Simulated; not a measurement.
# Sr2Mg2F7, r2SCAN: a self-consistent calculation at fixed positions

Program: an electronic-structure code (development build), plane waves with its own PAW datasets. The cell is a crystal's, with a point defect. It was generated, and needn't be a real material.

## Input

Lengths are in Å, energies in eV and positions fractional. Keys for the starting density, mixing and convergence are left out.

```yaml
crystal:
  lattice:
    - [3.982726, 0.006317, 0.006688]
    - [1.979739, -7.309163, 0.023377]
    - [-0.009578, 0.015592, -5.696829]
  atoms:
    - { symbol: Sr, position: [0.300242, 0.330461, 0.961339] }
    - { symbol: Sr, position: [0.599296, 0.683142, 0.421762] }
    - { symbol: Mg, position: [0.87565, 0.172468, 0.39874] }
    - { symbol: Mg, position: [0.089026, 0.83579, 0.910591] }
    - { symbol: F, position: [0.867843, 0.328459, 0.706228] }
    - { symbol: F, position: [0.139696, 0.678447, 0.167554] }
    - { symbol: F, position: [0.006343, 0.942906, 0.568458] }
    - { symbol: F, position: [0.924383, 0.089524, 0.060124] }
    - { symbol: F, position: [0.832502, 0.387112, 0.22594] }
    - { symbol: F, position: [0.188436, 0.595749, 0.736512] }
    - { symbol: F, position: [0.532175, 0.848438, 0.895803] }
kpoints:
  mp_grid: { grid: [5, 3, 3], shift: [0.0, 0.0, 0.5] }
magnetization:
  spin_polarized: false
scf:
  occupations: { method: fermi_dirac }
  lower_state_search: "off"
hamiltonian:
  pseudopotentials: { kind: paw }
  xc: r2scan
basis:
  ecutwfc: 500
```

## Result

- Free energy: -16651.0039 eV per cell, -1513.7276 eV per atom (its zero depends on the PAW datasets)
- Energy extrapolated to zero smearing: -16650.9796 eV per cell
- Valence electrons: 89
- k-points at the start of the run: 23
- Spin: not polarised

Electrons near each atom are the smooth valence density's integral over a sphere (radii in Å: Sr 1.40, Mg 1.40, F 0.96). The spheres may overlap, only waves up to 11 Å⁻¹ are summed, and the values aren't ionic charges.

| Atom | Electrons |
|---|---|
| Sr 1 | 8.09 |
| Sr 2 | 7.97 |
| Mg 3 | 9.60 |
| Mg 4 | 10.14 |
| F 5 | 6.76 |
| F 6 | 6.80 |
| F 7 | 6.76 |
| F 8 | 6.77 |
| F 9 | 6.81 |
| F 10 | 6.77 |
| F 11 | 6.79 |

Long-wave Fourier components of the smooth valence density, as its integral over the cell times exp(-iG·r), in electrons:

| h k l | d, Å | Re | Im |
|---|---|---|---|
| 0 1 0 | 7.312 | 0.65 | 3.83 |
| 0 0 1 | 5.697 | 8.37 | 2.84 |
| 0 1 -1 | 4.506 | 7.88 | 0.97 |
| 0 1 1 | 4.482 | -5.08 | 5.39 |
| 1 0 0 | 3.846 | 24.4 | 2.32 |
| 1 1 0 | 3.840 | 23.5 | -3.23 |
| 0 2 0 | 3.656 | -13.5 | 5.87 |
| 1 1 -1 | 3.191 | 1.44 | 13.3 |
| 1 0 -1 | 3.190 | -11.0 | -11.8 |
| 1 0 1 | 3.185 | 9.45 | -14.3 |
| 1 1 1 | 3.177 | -10.8 | 6.38 |
| 1 -1 0 | 3.089 | -8.61 | 12.0 |
| 0 2 -1 | 3.085 | 10.5 | 8.70 |
| 1 2 0 | 3.079 | 1.01 | -2.71 |

This state isn't known to be the ground state.
